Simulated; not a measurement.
# Pt4Li8, r2SCAN: a self-consistent calculation at fixed positions

Program: an electronic-structure code (development build), plane waves with its own PAW datasets. The cell is strained, with displaced atoms. It was generated, and needn't be a real material.

## Input

Lengths are in Å, energies in eV and positions fractional. Keys for the starting density, mixing and convergence are left out.

```yaml
crystal:
  lattice:
    - [6.028589, 3.545589, -2.654113]
    - [-2.012052, 3.553676, 2.659179]
    - [2.078757, -3.58847, 2.759047]
  atoms:
    - { symbol: Pt, position: [0.002721, 0.015771, 0.002012] }
    - { symbol: Pt, position: [0.015033, 0.493419, 0.509395] }
    - { symbol: Pt, position: [0.516245, 0.500941, 0.99053] }
    - { symbol: Pt, position: [0.504358, 0.990549, 0.490768] }
    - { symbol: Li, position: [0.179399, 0.58341, 0.0754] }
    - { symbol: Li, position: [0.165492, 0.077507, 0.59054] }
    - { symbol: Li, position: [0.668891, 0.081491, 0.076889] }
    - { symbol: Li, position: [0.651224, 0.573883, 0.588048] }
    - { symbol: Li, position: [0.319495, 0.449802, 0.421377] }
    - { symbol: Li, position: [0.324029, 0.922571, 0.933709] }
    - { symbol: Li, position: [0.82746, 0.912562, 0.426807] }
    - { symbol: Li, position: [0.817873, 0.453632, 0.951719] }
kpoints:
  mp_grid: { grid: [3, 4, 4], shift: [0.5, 0.0, 0.5] }
magnetization:
  spin_polarized: false
scf:
  occupations: { method: gaussian, width: 0.0241 }
  lower_state_search: "off"
hamiltonian:
  pseudopotentials: { kind: paw }
  xc: r2scan
basis:
  ecutwfc: 500
```

## Result

- Free energy: -51794.2402 eV per cell, -4316.1867 eV per atom (its zero depends on the PAW datasets)
- Energy extrapolated to zero smearing: -51794.2394 eV per cell
- Valence electrons: 96
- k-points at the start of the run: 24
- Spin: not polarised

Electrons near each atom are the smooth valence density's integral over a sphere (radii in Å: Pt 1.40, Li 1.40). The spheres may overlap, only waves up to 11 Å⁻¹ are summed, and the values aren't ionic charges.

| Atom | Electrons |
|---|---|
| Pt 1 | 17.05 |
| Pt 2 | 17.06 |
| Pt 3 | 17.09 |
| Pt 4 | 17.06 |
| Li 5 | 3.03 |
| Li 6 | 3.02 |
| Li 7 | 3.03 |
| Li 8 | 3.06 |
| Li 9 | 3.12 |
| Li 10 | 3.04 |
| Li 11 | 3.04 |
| Li 12 | 3.13 |

Long-wave Fourier components of the smooth valence density, as its integral over the cell times exp(-iG·r), in electrons:

| h k l | d, Å | Re | Im |
|---|---|---|---|
| 1 0 0 | 7.013 | -0.32 | 0.07 |
| 0 0 1 | 4.361 | 0.41 | 0.53 |
| 1 0 -1 | 4.338 | -0.14 | 1.81 |
| 0 1 0 | 4.284 | -0.47 | -0.16 |
| 1 -1 0 | 4.243 | 0.36 | 2.92 |
| 0 1 -1 | 4.114 | -0.13 | 0.72 |
| 1 1 -1 | 3.560 | 42.0 | -4.07 |
| 1 -1 1 | 3.538 | 42.2 | -2.57 |
| 2 0 0 | 3.507 | 40.1 | -6.66 |
| 1 0 1 | 3.285 | 0.22 | 2.37 |
| 1 1 0 | 3.260 | 0.32 | -2.39 |
| 2 0 -1 | 3.255 | -1.88 | -0.66 |
| 2 -1 0 | 3.206 | 1.49 | 4.64 |
| 1 -1 -1 | 2.708 | 25.4 | -4.62 |

This state isn't known to be the ground state.
